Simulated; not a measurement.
# CH4, a composed functional: a self-consistent calculation at fixed positions

Program: an electronic-structure code (development build), plane waves with its own PAW datasets. The system is an isolated atom, molecule or cluster in a periodic box.

## Input

Lengths are in Å, energies in eV and positions fractional. Keys for the starting density, mixing and convergence are left out.

```yaml
crystal:
  lattice:
    - [9.490729, 0.0, 0.0]
    - [0.0, 9.423904, 0.0]
    - [0.0, 0.0, 9.50405]
  atoms:
    - { symbol: C, position: [0.498955775, 0.500060147, 0.506654865] }
    - { symbol: H, position: [0.547523422, 0.560810295, 0.425898929] }
    - { symbol: H, position: [0.573503274, 0.446409979, 0.568613317] }
    - { symbol: H, position: [0.444038104, 0.570478998, 0.574101071] }
    - { symbol: H, position: [0.426496726, 0.429521002, 0.455722101] }
kpoints:
  mp_grid: { grid: [1, 1, 1], shift: [0.0, 0.0, 0.0] }
magnetization:
  spin_polarized: false
scf:
  occupations: { method: fermi_dirac, width: 0.0122 }
  lower_state_search: "off"
hamiltonian:
  pseudopotentials: { kind: paw }
  xc:
    exchange: { pbe: { weight: 1.0, kappa: 0.501, mu: 0.1382 } }
    correlation: lda
basis:
  ecutwfc: 420
```

## Result

- Free energy: -317.0514 eV per cell, -63.4103 eV per atom (its zero depends on the PAW datasets)
- Energy extrapolated to zero smearing: -317.0514 eV per cell
- Valence electrons: 8
- k-points at the start of the run: 1
- Spin: not polarised

Electrons near each atom are the smooth valence density's integral over a sphere (radii in Å: C 1.06, H 0.66). The spheres may overlap, only waves up to 11 Å⁻¹ are summed, and the values aren't ionic charges.

| Atom | Electrons |
|---|---|
| C 1 | 4.73 |
| H 2 | 0.91 |
| H 3 | 0.92 |
| H 4 | 0.91 |
| H 5 | 0.89 |

Long-wave Fourier components of the smooth valence density, as its integral over the cell times exp(-iG·r), in electrons:

| h k l | d, Å | Re | Im |
|---|---|---|---|
| 0 0 1 | 9.504 | -7.31 | 0.30 |
| 1 0 0 | 9.491 | -7.33 | -0.07 |
| 0 1 0 | 9.424 | -7.32 | 0.04 |
| 1 0 1 | 6.716 | 6.69 | -0.18 |
| 1 0 -1 | 6.716 | 6.72 | 0.35 |
| 0 1 1 | 6.692 | 6.69 | -0.28 |
| 0 1 -1 | 6.692 | 6.70 | 0.27 |
| 1 1 0 | 6.687 | 6.71 | -0.02 |
| 1 -1 0 | 6.687 | 6.72 | 0.11 |
| 1 1 1 | 5.469 | -6.13 | 0.40 |
| 1 1 -1 | 5.469 | -6.16 | -0.44 |
| 1 -1 1 | 5.469 | -6.16 | -0.02 |
| 1 -1 -1 | 5.469 | -6.18 | -0.16 |
| 0 0 2 | 4.752 | 5.57 | -0.47 |

This state isn't known to be the ground state.
